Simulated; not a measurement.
# Tl4Br4, r2SCAN: a self-consistent calculation at fixed positions

Program: an electronic-structure code (development build), plane waves with its own PAW datasets. The cell is strained, with displaced atoms. It was generated, and needn't be a real material. It carries a charge of -1 e.

## Input

Lengths are in Å, energies in eV and positions fractional. Keys for the starting density, mixing and convergence are left out.

```yaml
crystal:
  lattice:
    - [4.045344, -0.006271, -4.158145]
    - [-0.027422, 8.230754, -0.014879]
    - [4.03072, -0.021151, 4.143521]
  atoms:
    - { symbol: Tl, position: [0.996775, 0.959245, 0.994499] }
    - { symbol: Tl, position: [0.00811, 0.552047, 0.032102] }
    - { symbol: Tl, position: [0.44283, 0.990602, 0.502086] }
    - { symbol: Tl, position: [0.467324, 0.441132, 0.495503] }
    - { symbol: Br, position: [0.04307, 0.22821, 0.506993] }
    - { symbol: Br, position: [0.012121, 0.746017, 0.496706] }
    - { symbol: Br, position: [0.5524, 0.188275, 0.012618] }
    - { symbol: Br, position: [0.523333, 0.726039, 0.009903] }
kpoints:
  mp_grid: { grid: [3, 3, 3], shift: [0.0, 0.0, 0.5] }
magnetization:
  spin_polarized: false
scf:
  occupations: { method: fermi_dirac, width: 0.0327 }
  lower_state_search: "off"
hamiltonian:
  pseudopotentials: { kind: paw }
  xc: r2scan
total_charge: -1
basis:
  ecutwfc: 500
```

## Result

- Free energy: -57006.3229 eV per cell, -7125.7904 eV per atom (its zero depends on the PAW datasets)
- Energy extrapolated to zero smearing: -57006.3170 eV per cell
- Valence electrons: 81
- k-points at the start of the run: 14
- Spin: not polarised

Electrons near each atom are the smooth valence density's integral over a sphere (radii in Å: Tl 1.40, Br 1.40). The spheres may overlap, only waves up to 11 Å⁻¹ are summed, and the values aren't ionic charges.

| Atom | Electrons |
|---|---|
| Tl 1 | 11.18 |
| Tl 2 | 11.19 |
| Tl 3 | 11.19 |
| Tl 4 | 11.17 |
| Br 5 | 6.10 |
| Br 6 | 6.10 |
| Br 7 | 6.08 |
| Br 8 | 6.09 |

Long-wave Fourier components of the smooth valence density, as the integral over the cell of the density times exp(-iG·r), in electrons:

| h k l | d, Å | Re | Im |
|---|---|---|---|
| 0 1 0 | 8.231 | 3.15 | 3.62 |
| 1 0 0 | 5.799 | 1.00 | -5.50 |
| 0 0 1 | 5.778 | -0.18 | -2.58 |
| 1 -1 0 | 4.746 | 0.02 | -8.74 |
| 0 1 -1 | 4.746 | -0.39 | 6.22 |
| 1 1 0 | 4.735 | -1.11 | 7.57 |
| 0 1 1 | 4.713 | 0.99 | 11.1 |
| 1 0 -1 | 4.151 | 17.6 | 8.98 |
| 0 2 0 | 4.115 | 14.3 | 0.17 |
| 1 0 1 | 4.038 | 17.6 | 7.52 |
| 1 1 -1 | 3.712 | 0.13 | 2.60 |
| 1 -1 -1 | 3.701 | -2.02 | -1.02 |
| 1 -1 1 | 3.635 | -3.18 | 2.45 |
| 1 1 1 | 3.616 | 2.17 | 5.52 |

This state isn't known to be the ground state.
